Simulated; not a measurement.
# Tm3N4B2, PBE: a self-consistent calculation at fixed positions

Program: an electronic-structure code (development build), plane waves with its own PAW datasets. The cell is a known structure type with other elements put in, then strained and with its atoms displaced. It was generated, and needn't be a real material.

## Input

Lengths are in Å, energies in eV and positions fractional. Keys for the starting density, mixing and convergence are left out.

```yaml
crystal:
  lattice:
    - [-0.024611, 6.071437, -0.008482]
    - [3.362126, -0.013893, -0.084361]
    - [1.795501, 3.035965, -5.094699]
  atoms:
    - { symbol: Tm, position: [0.291837, 0.789064, 0.411495] }
    - { symbol: Tm, position: [0.702851, 0.198872, 0.594394] }
    - { symbol: "N", position: [0.640626, 0.374306, 0.242944] }
    - { symbol: "N", position: [0.13168, 0.390279, 0.239158] }
    - { symbol: "N", position: [0.363532, 0.62558, 0.76524] }
    - { symbol: "N", position: [0.876035, 0.612997, 0.765213] }
    - { symbol: Tm, position: [0.001423, 0.005719, 0.01011] }
    - { symbol: B, position: [0.642485, 0.488955, 0.005997] }
    - { symbol: B, position: [0.35842, 0.48771, 0.001055] }
kpoints:
  mp_grid: { grid: [4, 6, 4], shift: [0.5, 0.0, 0.5] }
magnetization:
  spin_polarized: false
scf:
  occupations: { method: fermi_dirac }
  lower_state_search: "off"
hamiltonian:
  pseudopotentials: { kind: paw }
  xc: pbe
basis:
  ecutwfc: 420
```

## Result

- Free energy: -40592.0499 eV per cell, -4510.2278 eV per atom (its zero depends on the PAW datasets)
- Energy extrapolated to zero smearing: -40591.5604 eV per cell
- Valence electrons: 95
- k-points at the start of the run: 48
- Spin: not polarised

Electrons near each atom are the smooth valence density's integral over a sphere (radii in Å: Tm 1.40, N 1.02, B 1.15). The spheres may overlap, only waves up to 11 Å⁻¹ are summed, and the values aren't ionic charges.

| Atom | Electrons |
|---|---|
| Tm 1 | 21.09 |
| Tm 2 | 21.08 |
| N 3 | 5.13 |
| N 4 | 5.16 |
| N 5 | 5.16 |
| N 6 | 5.12 |
| Tm 7 | 20.99 |
| B 8 | 4.54 |
| B 9 | 4.67 |

Long-wave Fourier components of the smooth valence density, as its integral over the cell times exp(-iG·r), in electrons:

| h k l | d, Å | Re | Im |
|---|---|---|---|
| 1 0 1 | 5.209 | 5.91 | -1.36 |
| 1 0 0 | 5.194 | 6.42 | -0.43 |
| 0 0 1 | 5.043 | -7.59 | -0.76 |
| 0 1 1 | 3.236 | 11.9 | -1.35 |
| 0 1 0 | 3.140 | 11.6 | -0.41 |
| 2 0 1 | 3.036 | 32.9 | 0.00 |
| 1 -1 0 | 2.949 | -15.1 | 0.97 |
| 1 0 2 | 2.945 | 37.3 | -2.58 |
| 1 0 -1 | 2.938 | 37.1 | 1.51 |
| 1 1 1 | 2.929 | -14.0 | -2.70 |
| 2 0 2 | 2.604 | -10.5 | -1.94 |
| 2 0 0 | 2.597 | -11.4 | -1.03 |
| 1 -1 -1 | 2.595 | 39.9 | 1.24 |
| 1 1 2 | 2.584 | 39.4 | -1.98 |

This state isn't known to be the ground state.
